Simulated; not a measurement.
# Ga4Sc2, a composed functional: a self-consistent calculation at fixed positions

Program: an electronic-structure code (development build), plane waves with its own PAW datasets. The cell is strained, with displaced atoms. It was generated, and needn't be a real material.

## Input

Lengths are in Å, energies in eV and positions fractional. Keys for the starting density, mixing and convergence are left out.

```yaml
crystal:
  lattice:
    - [-0.03622, 4.273752, -0.05368]
    - [6.582585, -2.195695, 0.162091]
    - [-0.086211, 0.055566, -4.247698]
  atoms:
    - { symbol: Ga, position: [0.210291, 0.42279, 0.50337] }
    - { symbol: Ga, position: [0.808937, 0.618621, 0.493016] }
    - { symbol: Sc, position: [0.358159, 0.713124, 0.01114] }
    - { symbol: Sc, position: [0.657634, 0.301915, 0.996607] }
    - { symbol: Ga, position: [0.494868, 0.999559, 0.495644] }
    - { symbol: Ga, position: [0.014788, 0.991116, 0.008126] }
kpoints:
  mp_grid: { grid: [3, 2, 3], shift: [0, 0, 0] }
magnetization:
  spin_polarized: false
scf:
  occupations: { method: fermi_dirac }
hamiltonian:
  pseudopotentials: { kind: paw }
  xc: { exchange: pbesol, correlation: pbesol, exx: { coeff: 0.061 } }
basis:
  ecutwfc: 420
```

## Result

The hybrid ran on the mesh above. Its free energy and density were then corrected to a 5×3×4 mesh, by adding the change that a PBEsol run showed between the two meshes.

- Free energy: -19213.3484 eV per cell, -3202.2247 eV per atom (its zero depends on the PAW datasets)
- Valence electrons: 74
- k-points at the start of the run: 10
- Spin: not polarised

Electrons near each atom are the smooth valence density's integral over a sphere (radii in Å: Ga 1.40, Sc 1.40). The spheres may overlap, only waves up to 11 Å⁻¹ are summed, and the values aren't ionic charges.

| Atom | Electrons |
|---|---|
| Ga 1 | 12.12 |
| Ga 2 | 12.10 |
| Sc 3 | 9.53 |
| Sc 4 | 9.42 |
| Ga 5 | 11.94 |
| Ga 6 | 11.93 |

Long-wave Fourier components of the smooth valence density, as its integral over the cell times exp(-iG·r), in electrons:

| h k l | d, Å | Re | Im |
|---|---|---|---|
| 0 1 0 | 6.560 | -0.76 | 3.47 |
| 0 0 1 | 4.244 | -5.20 | -1.47 |
| 1 -1 0 | 4.082 | -3.49 | -1.36 |
| 1 0 0 | 4.043 | -2.88 | -1.27 |
| 0 1 -1 | 3.631 | 11.1 | -0.79 |
| 0 1 1 | 3.499 | 13.1 | -1.91 |
| 0 2 0 | 3.280 | 13.7 | 0.54 |
| 1 -2 0 | 3.082 | -2.73 | -4.49 |
| 1 1 0 | 3.031 | -2.61 | 0.96 |
| 1 -1 1 | 2.998 | 4.68 | -1.55 |
| 1 0 1 | 2.944 | 5.23 | 0.04 |
| 1 0 -1 | 2.911 | 5.12 | 0.24 |
| 1 -1 -1 | 2.890 | 5.06 | -1.29 |
| 0 2 -1 | 2.648 | -14.2 | 3.59 |

This state isn't known to be the ground state.
